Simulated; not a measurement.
# RhMn, HSE06: a self-consistent calculation at fixed positions

Program: an electronic-structure code (development build), plane waves with its own PAW datasets. The cell is a known structure type with other elements put in, at an estimated volume. It was generated, and needn't be a real material.

## Input

Lengths are in Å, energies in eV and positions fractional. Keys for the starting density, mixing and convergence are left out.

```yaml
crystal:
  lattice:
    - [2.988066, 0.0, 0.0]
    - [0.0, 2.988066, 0.0]
    - [0.0, 0.0, 2.988066]
  atoms:
    - { symbol: Rh, position: [0.0, 0.0, 0.0] }
    - { symbol: Mn, position: [0.5, 0.5, 0.5] }
kpoints:
  mp_grid: { grid: [4, 4, 4], shift: [0, 0, 0] }
magnetization:
  spin_polarized: false
scf:
  occupations: { method: fermi_dirac }
hamiltonian:
  pseudopotentials: { kind: paw }
  xc: hse06
basis:
  ecutwfc: 420
```

## Result

The hybrid ran on the mesh above. Its free energy and density were then corrected to a 6×6×6 mesh, by adding the change that a PBE run showed between the two meshes.

- Free energy: -10299.9031 eV per cell, -5149.9516 eV per atom (its zero depends on the PAW datasets)
- Valence electrons: 32
- k-points at the start of the run: 10
- Spin: not polarised

Electrons near each atom are the smooth valence density's integral over a sphere (radii in Å: Rh 1.40, Mn 1.40). The spheres may overlap, only waves up to 11 Å⁻¹ are summed, and the values aren't ionic charges.

| Atom | Electrons |
|---|---|
| Rh 1 | 16.48 |
| Mn 2 | 14.66 |

Long-wave Fourier components of the smooth valence density, as its integral over the cell times exp(-iG·r), in electrons:

| h k l | d, Å | Re | Im |
|---|---|---|---|
| 0 0 1 | 2.988 | 0.36 | 0.00 |
| 0 1 0 | 2.988 | 0.36 | 0.00 |
| 1 0 0 | 2.988 | 0.36 | 0.00 |
| 0 1 1 | 2.113 | 15.1 | 0.00 |
| 0 1 -1 | 2.113 | 15.1 | 0.00 |
| 1 0 1 | 2.113 | 15.1 | 0.00 |
| 1 0 -1 | 2.113 | 15.1 | 0.00 |
| 1 1 0 | 2.113 | 15.1 | 0.00 |
| 1 -1 0 | 2.113 | 15.1 | 0.00 |
| 1 1 1 | 1.725 | -1.27 | 0.00 |
| 1 1 -1 | 1.725 | -1.27 | 0.00 |
| 1 -1 1 | 1.725 | -1.27 | 0.00 |
| 1 -1 -1 | 1.725 | -1.27 | 0.00 |
| 0 0 2 | 1.494 | 8.75 | 0.00 |

A later search on this cell and these settings reached a state 66 meV per atom lower, so the state above isn't the ground state.
